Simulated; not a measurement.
# NaScTe2, r2SCAN: a self-consistent calculation at fixed positions

Program: an electronic-structure code (development build), plane waves with its own PAW datasets. The cell is strained, with displaced atoms. It was generated, and needn't be a real material.

## Input

Lengths are in Å, energies in eV and positions fractional. Keys for the starting density, mixing and convergence are left out.

```yaml
crystal:
  lattice:
    - [4.135902, -0.00839, -0.03175]
    - [-2.075217, 3.590303, -0.024353]
    - [-2.126865, 1.116915, 7.429376]
  atoms:
    - { symbol: Na, position: [0.981514, 0.950563, 0.044627] }
    - { symbol: Sc, position: [0.558245, 0.526083, 0.484468] }
    - { symbol: Te, position: [0.219059, 0.748636, 0.738504] }
    - { symbol: Te, position: [0.760965, 0.246339, 0.252526] }
kpoints:
  mp_grid: { grid: [5, 5, 3], shift: [0.5, 0.0, 0.5] }
magnetization:
  spin_polarized: false
scf:
  occupations: { method: fermi_dirac, width: 0.0324 }
  lower_state_search: "off"
hamiltonian:
  pseudopotentials: { kind: paw }
  xc: r2scan
basis:
  ecutwfc: 500
```

## Result

- Free energy: -17623.9573 eV per cell, -4405.9893 eV per atom (its zero depends on the PAW datasets)
- Energy extrapolated to zero smearing: -17623.9573 eV per cell
- Valence electrons: 52
- k-points at the start of the run: 38
- Spin: not polarised

Electrons near each atom are the smooth valence density's integral over a sphere (radii in Å: Na 1.40, Sc 1.40, Te 1.40). The spheres may overlap, only waves up to 11 Å⁻¹ are summed, and the values aren't ionic charges.

| Atom | Electrons |
|---|---|
| Na 1 | 8.36 |
| Sc 2 | 9.36 |
| Te 3 | 14.20 |
| Te 4 | 14.33 |

Long-wave Fourier components of the smooth valence density, as its integral over the cell times exp(-iG·r), in electrons:

| h k l | d, Å | Re | Im |
|---|---|---|---|
| 0 0 1 | 7.425 | -2.93 | -3.25 |
| 0 0 2 | 3.712 | -8.98 | -3.70 |
| 0 1 0 | 3.552 | -0.11 | 3.31 |
| 1 -1 -1 | 3.545 | -1.77 | 2.65 |
| 1 0 0 | 3.517 | 3.26 | 3.56 |
| 1 0 -1 | 3.429 | -8.37 | -1.14 |
| 1 -1 0 | 3.414 | -7.18 | -3.74 |
| 0 1 1 | 3.391 | -7.06 | -1.18 |
| 0 1 -1 | 3.046 | 30.7 | 1.85 |
| 1 -1 -2 | 3.020 | 30.9 | -0.23 |
| 1 0 1 | 2.976 | 30.8 | -1.05 |
| 1 0 -2 | 2.822 | -0.72 | 7.26 |
| 1 -1 1 | 2.792 | 3.14 | -2.05 |
| 0 1 2 | 2.763 | 1.86 | -1.63 |

This state isn't known to be the ground state.
